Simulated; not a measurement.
# B4Br8, PBE: a self-consistent calculation at fixed positions

Program: an electronic-structure code (development build), plane waves with its own PAW datasets. The cell is a slab in vacuum. It was generated, and needn't be a real material.

## Input

Lengths are in Å, energies in eV and positions fractional. Keys for the starting density, mixing and convergence are left out.

```yaml
crystal:
  lattice:
    - [6.615531, 0.0, 0.0]
    - [1.510838, 11.283466, 0.0]
    - [0.0, 0.0, 21.99215488]
  atoms:
    - { symbol: B, position: [0.549923, 0.292678, 0.52356589] }
    - { symbol: B, position: [0.040133, 0.686596, 0.45528942] }
    - { symbol: B, position: [0.557125, 0.099443, 0.48672262] }
    - { symbol: B, position: [0.094466, 0.71247, 0.5530571] }
    - { symbol: Br, position: [0.400839, 0.405793, 0.51062266] }
    - { symbol: Br, position: [0.167697, 0.71947, 0.38650146] }
    - { symbol: Br, position: [0.744498, 0.988595, 0.49249241] }
    - { symbol: Br, position: [0.981243, 0.66344, 0.61349854] }
    - { symbol: Br, position: [0.820847, 0.30895, 0.559278] }
    - { symbol: Br, position: [0.810011, 0.635154, 0.42189746] }
    - { symbol: Br, position: [0.310462, 0.071993, 0.44634504] }
    - { symbol: Br, position: [0.298686, 0.779935, 0.58226909] }
kpoints:
  mp_grid: { grid: [3, 2, 1], shift: [0.5, 0.5, 0.0] }
magnetization:
  spin_polarized: false
scf:
  occupations: { method: fermi_dirac }
  lower_state_search: "off"
hamiltonian:
  pseudopotentials: { kind: paw }
  xc: pbe
efield:
  axis: 3
  dipole_correction: true
  amplitude: -0.049
basis:
  ecutwfc: 420
```

## Result

- Free energy: -22885.2542 eV per cell, -1907.1045 eV per atom (its zero depends on the PAW datasets)
- Energy extrapolated to zero smearing: -22885.2542 eV per cell
- Valence electrons: 68
- k-points at the start of the run: 3
- Spin: not polarised

Electrons near each atom are the smooth valence density's integral over a sphere (radii in Å: B 1.15, Br 1.40). The spheres may overlap, only waves up to 11 Å⁻¹ are summed, and the values aren't ionic charges.

| Atom | Electrons |
|---|---|
| B 1 | 3.39 |
| B 2 | 3.04 |
| B 3 | 3.20 |
| B 4 | 3.47 |
| Br 5 | 6.58 |
| Br 6 | 6.33 |
| Br 7 | 6.45 |
| Br 8 | 6.50 |
| Br 9 | 6.15 |
| Br 10 | 6.28 |
| Br 11 | 6.19 |
| Br 12 | 6.38 |

Long-wave Fourier components of the smooth valence density, as its integral over the cell times exp(-iG·r), in electrons:

| h k l | d, Å | Re | Im |
|---|---|---|---|
| 0 0 1 | 21.992 | -60.6 | 0.86 |
| 0 1 0 | 11.284 | -3.29 | 12.1 |
| 0 0 2 | 10.996 | 41.8 | -1.39 |
| 0 1 1 | 10.039 | 3.19 | -10.4 |
| 0 1 -1 | 10.039 | 0.54 | -5.61 |
| 0 1 2 | 7.875 | -0.83 | 2.36 |
| 0 1 -2 | 7.875 | 3.92 | -6.13 |
| 0 0 3 | 7.331 | -19.9 | 1.41 |
| 1 0 0 | 6.557 | 4.21 | -2.51 |
| 1 0 1 | 6.284 | -3.28 | 2.50 |
| 1 0 -1 | 6.284 | -0.42 | 0.13 |
| 0 1 3 | 6.147 | -1.98 | 6.83 |
| 0 1 -3 | 6.147 | -8.00 | 17.3 |
| 1 1 0 | 6.027 | 1.98 | 14.6 |

This state isn't known to be the ground state.
